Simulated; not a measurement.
# Os2Si2Sm, r2SCAN: a self-consistent calculation at fixed positions

Program: an electronic-structure code (development build), plane waves with its own PAW datasets. The cell is a slab in vacuum. It was generated, and needn't be a real material.

## Input

Lengths are in Å, energies in eV and positions fractional. Keys for the starting density, mixing and convergence are left out.

```yaml
crystal:
  lattice:
    - [5.550314, 0.0, 0.0]
    - [-1.487031, 3.812208, 0.0]
    - [0.0, 0.0, 13.951791]
  atoms:
    - { symbol: Os, position: [0.628355, 0.324372, 0.104959] }
    - { symbol: Os, position: [0.770817, 0.943367, 0.239023] }
    - { symbol: Si, position: [0.013877, 0.501293, 0.203604] }
    - { symbol: Si, position: [0.391648, 0.698699, 0.131053] }
    - { symbol: Sm, position: [0.008406, 0.023267, 0.038231] }
kpoints:
  mp_grid: { grid: [4, 5, 1], shift: [0.0, 0.0, 0.0] }
magnetization:
  spin_polarized: false
scf:
  occupations: { method: fermi_dirac }
  lower_state_search: standard
hamiltonian:
  pseudopotentials: { kind: paw }
  xc: r2scan
basis:
  ecutwfc: 500
```

## Result

- Free energy: -32322.7896 eV per cell, -6464.5579 eV per atom (its zero depends on the PAW datasets)
- Energy extrapolated to zero smearing: -32322.6523 eV per cell
- Valence electrons: 56
- k-points at the start of the run: 11
- Spin: not polarised

Electrons near each atom are the smooth valence density's integral over a sphere (radii in Å: Os 1.40, Si 1.40, Sm 1.40). The spheres may overlap, only waves up to 11 Å⁻¹ are summed, and the values aren't ionic charges.

| Atom | Electrons |
|---|---|
| Os 1 | 14.98 |
| Os 2 | 14.83 |
| Si 3 | 3.91 |
| Si 4 | 3.87 |
| Sm 5 | 13.72 |

Long-wave Fourier components of the smooth valence density, as the integral over the cell of the density times exp(-iG·r), in electrons:

| h k l | d, Å | Re | Im |
|---|---|---|---|
| 0 0 1 | 13.952 | 32.0 | -35.2 |
| 0 0 2 | 6.976 | -1.13 | -27.4 |
| 1 0 0 | 5.171 | 5.55 | 19.9 |
| 1 0 1 | 4.849 | 20.8 | 6.33 |
| 1 0 -1 | 4.849 | -12.5 | 6.80 |
| 0 0 3 | 4.651 | -2.34 | -7.31 |
| 1 0 2 | 4.154 | 12.9 | -6.76 |
| 1 0 -2 | 4.154 | -3.72 | -12.4 |
| 0 1 0 | 3.812 | 13.4 | -6.09 |
| 1 -1 0 | 3.798 | 9.38 | 2.05 |
| 0 1 1 | 3.677 | 4.32 | -15.4 |
| 0 1 -1 | 3.677 | 7.30 | -0.16 |
| 1 -1 1 | 3.664 | 11.3 | -8.60 |
| 1 -1 -1 | 3.664 | 1.70 | -2.14 |

This state isn't known to be the ground state. Spin polarisation was switched off, and a magnetic state may lie much lower.
